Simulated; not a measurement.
# Np2Fe4, r2SCAN +U with spin-orbit coupling: a self-consistent calculation at fixed positions

Program: an electronic-structure code (development build), plane waves with its own PAW datasets. The cell matches entry 1522347 of the Crystallography Open Database, at 1.012 times its volume per atom.

## Input

Lengths are in Å, energies in eV and positions fractional. Keys for the starting density, mixing and convergence are left out.

```yaml
crystal:
  lattice:
    - [0.0, 3.586379, 3.586379]
    - [3.586379, 0.0, 3.586379]
    - [3.586379, 3.586379, 0.0]
  atoms:
    - { symbol: Np, position: [0.0, 0.0, 0.0] }
    - { symbol: Np, position: [0.25, 0.25, 0.25] }
    - { symbol: Fe, position: [0.625, 0.625, 0.625] }
    - { symbol: Fe, position: [0.125, 0.625, 0.625] }
    - { symbol: Fe, position: [0.625, 0.625, 0.125] }
    - { symbol: Fe, position: [0.625, 0.125, 0.625] }
kpoints:
  mp_grid: { grid: [4, 4, 4], shift: [0.0, 0.0, 0.0] }
magnetization:
  noncollinear: true
  spin_orbit: true
scf:
  occupations: { method: fermi_dirac }
hamiltonian:
  pseudopotentials: { kind: paw_fr }
  xc: r2scan
  hubbard:
    projectors: all-electron-ortho-atomic
    sites: [{ species: Fe, l: d, u_eff: 1.99 }]
basis:
  ecutwfc: 500
```

## Result

- Free energy: -47013.5188 eV per cell, -7835.5865 eV per atom (its zero depends on the PAW datasets)
- Energy extrapolated to zero smearing: -47013.2617 eV per cell
- Valence electrons: 94
- k-points at the start of the run: 8
- Spin: spinor wavefunctions, with every site's spin moment under 0.01 μB

Electrons near each atom are the smooth valence density's integral over a sphere (radii in Å: Np 1.40, Fe 1.40). The spheres may overlap, only waves up to 11 Å⁻¹ are summed, and the values aren't ionic charges.

| Atom | Electrons |
|---|---|
| Np 1 | 12.19 |
| Np 2 | 12.19 |
| Fe 3 | 15.97 |
| Fe 4 | 15.97 |
| Fe 5 | 15.97 |
| Fe 6 | 15.97 |

Eigenvalues of the Hubbard occupation matrices (spin and orbital together):

- Fe 3 3d: 0.59 0.59 0.61 0.61 0.65 0.65 0.77 0.77 0.81 0.81
- Fe 4 3d: 0.59 0.59 0.61 0.61 0.65 0.65 0.77 0.77 0.81 0.81
- Fe 5 3d: 0.59 0.59 0.61 0.61 0.65 0.65 0.77 0.77 0.81 0.81
- Fe 6 3d: 0.59 0.59 0.61 0.61 0.65 0.65 0.77 0.77 0.81 0.81

Long-wave Fourier components of the smooth valence density, as the integral over the cell of the density times exp(-iG·r), in electrons:

| h k l | d, Å | Re | Im |
|---|---|---|---|
| 0 0 1 | 4.141 | -9.46 | 9.46 |
| 0 1 0 | 4.141 | -9.46 | 9.46 |
| 1 0 0 | 4.141 | -9.46 | 9.46 |
| 1 1 1 | 4.141 | -9.46 | -9.46 |
| 0 1 -1 | 2.536 | 9.54 | 0.00 |
| 1 0 -1 | 2.536 | 9.54 | 0.00 |
| 1 1 2 | 2.536 | 9.54 | 0.00 |
| 1 2 1 | 2.536 | 9.54 | 0.00 |
| 1 -1 0 | 2.536 | 9.54 | 0.00 |
| 2 1 1 | 2.536 | 9.54 | 0.00 |
| 0 1 2 | 2.163 | 16.1 | 16.1 |
| 0 2 1 | 2.163 | 16.1 | 16.1 |
| 1 0 2 | 2.163 | 16.1 | 16.1 |
| 1 1 -1 | 2.163 | 16.1 | -16.1 |

This state isn't known to be the ground state. An open f shell has many self-consistent states, and a run often ends in a higher one.
